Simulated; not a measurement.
# O6NiMoSr2, BLYP: a self-consistent calculation at fixed positions

Program: an electronic-structure code (development build), plane waves with its own PAW datasets. The cell matches entry 4031530 of the Crystallography Open Database, at 0.974 times its volume per atom.

## Input

Lengths are in Å, energies in eV and positions fractional. Keys for the starting density, mixing and convergence are left out.

```yaml
crystal:
  lattice:
    - [-2.75025956, 2.75025956, 3.91299679]
    - [2.75025956, -2.75025956, 3.91299679]
    - [2.75025956, 2.75025956, -3.91299679]
  atoms:
    - { symbol: O, position: [0.2426, 0.2426, 0.0] }
    - { symbol: O, position: [0.7574, 0.7574, 0.0] }
    - { symbol: Ni, position: [0.5, 0.5, 0.0] }
    - { symbol: Mo, position: [0.0, 0.0, 0.0] }
    - { symbol: Sr, position: [0.75, 0.25, 0.5] }
    - { symbol: Sr, position: [0.25, 0.75, 0.5] }
    - { symbol: O, position: [0.2187, 0.2689, 0.4876] }
    - { symbol: O, position: [0.2689, 0.7813, 0.0502] }
    - { symbol: O, position: [0.7813, 0.7311, 0.5124] }
    - { symbol: O, position: [0.7311, 0.2187, 0.9498] }
kpoints:
  mp_grid: { grid: [4, 4, 5], shift: [0.0, 0.0, 0.5] }
magnetization:
  spin_polarized: false
scf:
  occupations: { method: cold, width: 0.011 }
  lower_state_search: "off"
hamiltonian:
  pseudopotentials: { kind: paw }
  xc: blyp
basis:
  ecutwfc: 420
```

## Result

- Free energy: -21354.1973 eV per cell, -2135.4197 eV per atom (its zero depends on the PAW datasets)
- Energy extrapolated to zero smearing: -21354.1972 eV per cell
- Valence electrons: 88
- k-points at the start of the run: 42
- Spin: not polarised

Electrons near each atom are the smooth valence density's integral over a sphere (radii in Å: O 0.95, Ni 1.38, Mo 1.40, Sr 1.40). The spheres may overlap, only waves up to 11 Å⁻¹ are summed, and the values aren't ionic charges.

| Atom | Electrons |
|---|---|
| O 1 | 5.76 |
| O 2 | 5.76 |
| Ni 3 | 18.06 |
| Mo 4 | 13.97 |
| Sr 5 | 8.06 |
| Sr 6 | 8.06 |
| O 7 | 5.76 |
| O 8 | 5.77 |
| O 9 | 5.76 |
| O 10 | 5.77 |

Long-wave Fourier components of the smooth valence density, as its integral over the cell times exp(-iG·r), in electrons:

| h k l | d, Å | Re | Im |
|---|---|---|---|
| 1 0 -1 | 4.500 | -4.04 | 0.00 |
| 0 1 0 | 4.500 | -4.04 | 0.00 |
| 0 1 -1 | 4.500 | -4.04 | 0.00 |
| 1 0 0 | 4.500 | -4.04 | 0.00 |
| 1 1 -1 | 3.913 | 22.5 | 0.00 |
| 0 0 1 | 3.889 | 22.0 | 0.00 |
| 1 -1 0 | 3.889 | 21.9 | 0.00 |
| 1 1 -2 | 2.759 | 19.3 | 0.00 |
| 2 0 -1 | 2.759 | 19.2 | 0.00 |
| 0 2 -1 | 2.759 | 19.2 | 0.00 |
| 1 1 0 | 2.759 | 19.3 | 0.00 |
| 1 -1 1 | 2.750 | 20.5 | 0.00 |
| 1 -1 -1 | 2.750 | 20.5 | 0.00 |
| 1 2 -2 | 2.357 | -6.68 | 0.00 |

This state isn't known to be the ground state.
